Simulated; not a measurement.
# LiCl, r2SCAN: a self-consistent calculation at fixed positions

Program: an electronic-structure code (development build), plane waves with its own PAW datasets. The cell matches entry 1011314 of the Crystallography Open Database, at 1.024 times its volume per atom.

## Input

Lengths are in Å, energies in eV and positions fractional. Keys for the starting density, mixing and convergence are left out.

```yaml
crystal:
  lattice:
    - [0.0, 2.58470049, 2.58470049]
    - [2.58470049, 0.0, 2.58470049]
    - [2.58470049, 2.58470049, 0.0]
  atoms:
    - { symbol: Li, position: [0.0, 0.0, 0.0] }
    - { symbol: Cl, position: [0.5, 0.5, 0.5] }
kpoints:
  mp_grid: { grid: [6, 6, 6], shift: [0.0, 0.0, 0.0] }
magnetization:
  spin_polarized: false
scf:
  occupations: { method: methfessel_paxton, width: 0.2188 }
  lower_state_search: "off"
hamiltonian:
  pseudopotentials: { kind: paw }
  xc: r2scan
basis:
  ecutwfc: 500
```

## Result

- Free energy: -1292.7892 eV per cell, -646.3946 eV per atom (its zero depends on the PAW datasets)
- Energy extrapolated to zero smearing: -1292.7892 eV per cell
- Valence electrons: 10
- k-points at the start of the run: 16
- Spin: not polarised

Electrons near each atom are the smooth valence density's integral over a sphere (radii in Å: Li 1.40, Cl 1.28). The spheres may overlap, only waves up to 11 Å⁻¹ are summed, and the values aren't ionic charges.

| Atom | Electrons |
|---|---|
| Li 1 | 2.59 |
| Cl 2 | 6.28 |

Long-wave Fourier components of the smooth valence density, as its integral over the cell times exp(-iG·r), in electrons:

| h k l | d, Å | Re | Im |
|---|---|---|---|
| 0 0 1 | 2.985 | -1.72 | 0.00 |
| 0 1 0 | 2.985 | -1.72 | 0.00 |
| 1 0 0 | 2.985 | -1.72 | 0.00 |
| 1 1 1 | 2.985 | -1.72 | 0.00 |
| 0 1 1 | 2.585 | 4.44 | 0.00 |
| 1 0 1 | 2.585 | 4.44 | 0.00 |
| 1 1 0 | 2.585 | 4.44 | 0.00 |
| 1 2 1 | 1.828 | 2.36 | 0.00 |
| 2 1 1 | 1.828 | 2.36 | 0.00 |
| 0 1 -1 | 1.828 | 2.36 | 0.00 |
| 1 0 -1 | 1.828 | 2.36 | 0.00 |
| 1 1 2 | 1.828 | 2.36 | 0.00 |
| 1 -1 0 | 1.828 | 2.36 | 0.00 |
| 0 1 2 | 1.559 | 0.96 | 0.00 |

This state isn't known to be the ground state.
